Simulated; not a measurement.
# PtNa2Br6, HSE06: a self-consistent calculation at fixed positions

Program: an electronic-structure code (development build), plane waves with its own PAW datasets. The cell is a known structure type with other elements put in, then strained and with its atoms displaced. It was generated, and needn't be a real material.

## Input

Lengths are in Å, energies in eV and positions fractional. Keys for the starting density, mixing and convergence are left out.

```yaml
crystal:
  lattice:
    - [0.010553, 5.014547, 5.101394]
    - [5.195988, -0.023879, 5.135827]
    - [5.114965, 4.967956, 0.057144]
  atoms:
    - { symbol: Pt, position: [0.018093, 0.002868, 0.968781] }
    - { symbol: Na, position: [0.253059, 0.257859, 0.239129] }
    - { symbol: Na, position: [0.747552, 0.750557, 0.748276] }
    - { symbol: Br, position: [0.768794, 0.255769, 0.235938] }
    - { symbol: Br, position: [0.220339, 0.76674, 0.237109] }
    - { symbol: Br, position: [0.242036, 0.763941, 0.767621] }
    - { symbol: Br, position: [0.777696, 0.262426, 0.734058] }
    - { symbol: Br, position: [0.251783, 0.239182, 0.763496] }
    - { symbol: Br, position: [0.770871, 0.754534, 0.233252] }
kpoints:
  mp_grid: { grid: [2, 2, 2], shift: [0, 0, 0] }
magnetization:
  spin_polarized: false
scf:
  occupations: { method: fermi_dirac }
hamiltonian:
  pseudopotentials: { kind: paw }
  xc: hse06
basis:
  ecutwfc: 420
```

## Result

The hybrid ran on the mesh above. Its free energy and density were then corrected to a 3×3×3 mesh, by adding the change that a PBE run showed between the two meshes.

- Free energy: -32215.6448 eV per cell, -3579.5161 eV per atom (its zero depends on the PAW datasets)
- Valence electrons: 78
- k-points at the start of the run: 8
- Spin: not polarised

Electrons near each atom are the smooth valence density's integral over a sphere (radii in Å: Pt 1.40, Na 1.40, Br 1.40). The spheres may overlap, only waves up to 11 Å⁻¹ are summed, and the values aren't ionic charges.

| Atom | Electrons |
|---|---|
| Pt 1 | 17.26 |
| Na 2 | 8.05 |
| Na 3 | 8.05 |
| Br 4 | 6.05 |
| Br 5 | 6.20 |
| Br 6 | 6.27 |
| Br 7 | 6.19 |
| Br 8 | 6.15 |
| Br 9 | 6.09 |

Long-wave Fourier components of the smooth valence density, as its integral over the cell times exp(-iG·r), in electrons:

| h k l | d, Å | Re | Im |
|---|---|---|---|
| 0 1 0 | 5.918 | 16.1 | -0.34 |
| 1 1 1 | 5.882 | 18.0 | 0.88 |
| 1 0 0 | 5.867 | 18.7 | -1.73 |
| 0 0 1 | 5.795 | 17.6 | 2.90 |
| 0 1 1 | 5.149 | 9.55 | 3.50 |
| 1 1 0 | 5.089 | 9.32 | -2.85 |
| 1 0 1 | 5.003 | 9.52 | -1.43 |
| 1 2 1 | 3.653 | 18.7 | 1.22 |
| 1 -1 0 | 3.613 | 18.7 | -2.46 |
| 1 0 -1 | 3.588 | 18.1 | -4.20 |
| 2 1 1 | 3.576 | 19.0 | -0.72 |
| 1 1 2 | 3.563 | 18.3 | 3.86 |
| 0 1 -1 | 3.559 | 18.4 | -2.63 |
| 0 2 1 | 3.120 | 10.6 | 1.85 |

This state isn't known to be the ground state.
